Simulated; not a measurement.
# Tl6I2O2, r2SCAN: a self-consistent calculation at fixed positions

Program: an electronic-structure code (development build), plane waves with its own PAW datasets. The cell is a known structure type with other elements put in, at an estimated volume, with no exact symmetry. It was generated, and needn't be a real material.

## Input

Lengths are in Å, energies in eV and positions fractional. Keys for the starting density, mixing and convergence are left out.

```yaml
crystal:
  lattice:
    - [3.62811589, 6.12284803, 0.00051523]
    - [-3.48955836, 6.04285188, 0.0003458]
    - [0.0001516, 0.0004429, 6.37637426]
  atoms:
    - { symbol: Tl, position: [0.137716, 0.192964, 0.232619] }
    - { symbol: Tl, position: [0.806569, 0.394934, 0.755049] }
    - { symbol: Tl, position: [0.712678, 0.142544, 0.267941] }
    - { symbol: Tl, position: [0.881447, 0.856946, 0.739313] }
    - { symbol: Tl, position: [0.182237, 0.669466, 0.257367] }
    - { symbol: Tl, position: [0.325753, 0.874054, 0.704879] }
    - { symbol: I, position: [0.661701, 0.71051, 0.237151] }
    - { symbol: I, position: [0.335208, 0.36452, 0.782936] }
    - { symbol: O, position: [0.970589, 0.994362, 0.991477] }
    - { symbol: O, position: [0.976978, 0.97943, 0.50887] }
kpoints:
  mp_grid: { grid: [3, 3, 3], shift: [0.5, 0.0, 0.0] }
magnetization:
  spin_polarized: false
scf:
  occupations: { method: fermi_dirac }
  lower_state_search: "off"
hamiltonian:
  pseudopotentials: { kind: paw }
  xc: r2scan
basis:
  ecutwfc: 500
```

## Result

- Free energy: -84944.7193 eV per cell, -8494.4719 eV per atom (its zero depends on the PAW datasets)
- Energy extrapolated to zero smearing: -84944.7160 eV per cell
- Valence electrons: 124
- k-points at the start of the run: 14
- Spin: not polarised

Electrons near each atom are the smooth valence density's integral over a sphere (radii in Å: Tl 1.40, I 1.40, O 0.95). The spheres may overlap, only waves up to 11 Å⁻¹ are summed, and the values aren't ionic charges.

| Atom | Electrons |
|---|---|
| Tl 1 | 11.17 |
| Tl 2 | 11.16 |
| Tl 3 | 11.30 |
| Tl 4 | 11.59 |
| Tl 5 | 11.21 |
| Tl 6 | 11.19 |
| I 7 | 15.10 |
| I 8 | 15.10 |
| O 9 | 5.59 |
| O 10 | 5.70 |

Long-wave Fourier components of the smooth valence density, as its integral over the cell times exp(-iG·r), in electrons:

| h k l | d, Å | Re | Im |
|---|---|---|---|
| 0 0 1 | 6.376 | 0.29 | 0.07 |
| 1 0 0 | 6.204 | 11.7 | 2.17 |
| 0 1 0 | 6.083 | 9.10 | 4.62 |
| 1 1 0 | 6.082 | 9.80 | 4.37 |
| 1 0 1 | 4.447 | 7.83 | -1.13 |
| 1 0 -1 | 4.446 | -8.57 | 0.28 |
| 0 1 1 | 4.401 | 1.69 | -8.90 |
| 1 1 1 | 4.401 | -10.3 | 4.61 |
| 0 1 -1 | 4.401 | -10.7 | -0.14 |
| 1 1 -1 | 4.401 | 3.19 | -2.51 |
| 1 -1 0 | 3.558 | 18.0 | 5.31 |
| 2 1 0 | 3.558 | 18.4 | 5.28 |
| 1 2 0 | 3.489 | 16.0 | 0.52 |
| 0 0 2 | 3.188 | -53.5 | -1.14 |

This state isn't known to be the ground state.
